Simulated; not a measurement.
# Ba2TaO6, r2SCAN: a self-consistent calculation at fixed positions

Program: an electronic-structure code (development build), plane waves with its own PAW datasets. The cell is a crystal's, with a point defect. It was generated, and needn't be a real material.

## Input

Lengths are in Å, energies in eV and positions fractional. Keys for the starting density, mixing and convergence are left out.

```yaml
crystal:
  lattice:
    - [-0.016768, 4.202793, 4.194153]
    - [4.1782, -0.009117, 4.186503]
    - [4.178552, 4.195494, -0.009469]
  atoms:
    - { symbol: Ba, position: [0.260533, 0.248424, 0.251325] }
    - { symbol: Ba, position: [0.752606, 0.753379, 0.743253] }
    - { symbol: Ta, position: [0.005062, 0.004035, 0.993333] }
    - { symbol: O, position: [0.767261, 0.242848, 0.230759] }
    - { symbol: O, position: [0.244819, 0.758464, 0.251778] }
    - { symbol: O, position: [0.229027, 0.762376, 0.77043] }
    - { symbol: O, position: [0.748731, 0.239165, 0.768601] }
    - { symbol: O, position: [0.237552, 0.240333, 0.766064] }
    - { symbol: O, position: [0.763542, 0.765354, 0.227068] }
kpoints:
  mp_grid: { grid: [4, 4, 4], shift: [0.5, 0.5, 0.5] }
magnetization:
  spin_polarized: false
scf:
  occupations: { method: fermi_dirac }
  lower_state_search: "off"
hamiltonian:
  pseudopotentials: { kind: paw }
  xc: r2scan
basis:
  ecutwfc: 500
```

## Result

- Free energy: -25288.7946 eV per cell, -2809.8661 eV per atom (its zero depends on the PAW datasets)
- Energy extrapolated to zero smearing: -25288.5705 eV per cell
- Valence electrons: 69
- k-points at the start of the run: 32
- Spin: not polarised

Electrons near each atom are the smooth valence density's integral over a sphere (radii in Å: Ba 1.40, Ta 1.40, O 0.95). The spheres may overlap, only waves up to 11 Å⁻¹ are summed, and the values aren't ionic charges.

| Atom | Electrons |
|---|---|
| Ba 1 | 7.32 |
| Ba 2 | 7.32 |
| Ta 3 | 11.87 |
| O 4 | 5.56 |
| O 5 | 5.51 |
| O 6 | 5.60 |
| O 7 | 5.55 |
| O 8 | 5.59 |
| O 9 | 5.55 |

Long-wave Fourier components of the smooth valence density, as its integral over the cell times exp(-iG·r), in electrons:

| h k l | d, Å | Re | Im |
|---|---|---|---|
| 1 0 0 | 4.856 | 11.4 | -0.28 |
| 0 0 1 | 4.845 | 12.3 | 0.40 |
| 0 1 0 | 4.845 | 11.7 | -0.27 |
| 1 1 1 | 4.830 | 10.9 | -0.16 |
| 1 0 1 | 4.204 | 8.35 | 1.09 |
| 1 1 0 | 4.195 | 8.40 | 0.48 |
| 0 1 1 | 4.187 | 8.46 | -0.33 |
| 1 -1 0 | 2.972 | 4.41 | -0.52 |
| 0 1 -1 | 2.970 | 4.47 | -0.99 |
| 1 0 -1 | 2.970 | 4.58 | -0.03 |
| 2 1 1 | 2.969 | 4.25 | -0.58 |
| 1 1 2 | 2.961 | 4.36 | 1.28 |
| 1 2 1 | 2.957 | 4.25 | -0.38 |
| 2 0 1 | 2.537 | 6.15 | -0.11 |

This state isn't known to be the ground state.
